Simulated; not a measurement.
# Se4YIn2, a composed functional: a self-consistent calculation at fixed positions

Program: an electronic-structure code (development build), plane waves with its own PAW datasets. The cell is disordered. It was generated, and needn't be a real material.

## Input

Lengths are in Å, energies in eV and positions fractional. Keys for the starting density, mixing and convergence are left out.

```yaml
crystal:
  lattice:
    - [4.783915, -0.155252, -0.207625]
    - [-0.569659, 7.520021, 1.35927]
    - [-0.184668, -0.545065, 5.526711]
  atoms:
    - { symbol: Se, position: [0.488561, 0.651637, 0.114133] }
    - { symbol: Se, position: [0.541706, 0.249517, 0.216375] }
    - { symbol: Se, position: [0.55243, 0.868426, 0.513736] }
    - { symbol: Se, position: [0.946526, 0.48599, 0.965348] }
    - { symbol: "Y", position: [0.978413, 0.016289, 0.971041] }
    - { symbol: In, position: [0.005388, 0.637331, 0.452249] }
    - { symbol: In, position: [0.403419, 0.362929, 0.694541] }
kpoints:
  mp_grid: { grid: [4, 3, 3], shift: [0.0, 0.0, 0.5] }
magnetization:
  spin_polarized: false
scf:
  occupations: { method: gaussian, width: 0.1107 }
  lower_state_search: "off"
hamiltonian:
  pseudopotentials: { kind: paw }
  xc: { exchange: r2scan, correlation: pbe }
basis:
  ecutwfc: 500
```

## Result

- Free energy: -36993.1955 eV per cell, -5284.7422 eV per atom (its zero depends on the PAW datasets)
- Energy extrapolated to zero smearing: -36993.1845 eV per cell
- Valence electrons: 101
- k-points at the start of the run: 19
- Spin: not polarised

Electrons near each atom are the smooth valence density's integral over a sphere (radii in Å: Se 1.40, Y 1.40, In 1.40). The spheres may overlap, only waves up to 11 Å⁻¹ are summed, and the values aren't ionic charges.

| Atom | Electrons |
|---|---|
| Se 1 | 14.86 |
| Se 2 | 14.89 |
| Se 3 | 14.86 |
| Se 4 | 14.89 |
| Y 5 | 8.48 |
| In 6 | 11.28 |
| In 7 | 11.27 |

Long-wave Fourier components of the smooth valence density, as its integral over the cell times exp(-iG·r), in electrons:

| h k l | d, Å | Re | Im |
|---|---|---|---|
| 0 1 0 | 7.592 | -19.3 | 5.94 |
| 0 0 1 | 5.526 | 7.35 | -10.4 |
| 1 0 0 | 4.750 | -17.5 | 6.29 |
| 0 1 1 | 4.636 | -9.45 | -10.9 |
| 0 1 -1 | 4.316 | -14.9 | -10.8 |
| 1 -1 0 | 4.239 | -5.04 | -0.34 |
| 1 1 0 | 3.844 | -9.75 | 7.64 |
| 0 2 0 | 3.796 | -1.97 | 1.40 |
| 1 0 -1 | 3.723 | 5.49 | -10.0 |
| 1 -1 -1 | 3.537 | 11.0 | -6.98 |
| 1 0 1 | 3.493 | 16.4 | 15.2 |
| 0 2 1 | 3.244 | -4.75 | 2.35 |
| 1 -1 1 | 3.213 | 0.64 | 5.59 |
| 1 1 -1 | 3.177 | 14.6 | -4.33 |

This state isn't known to be the ground state.
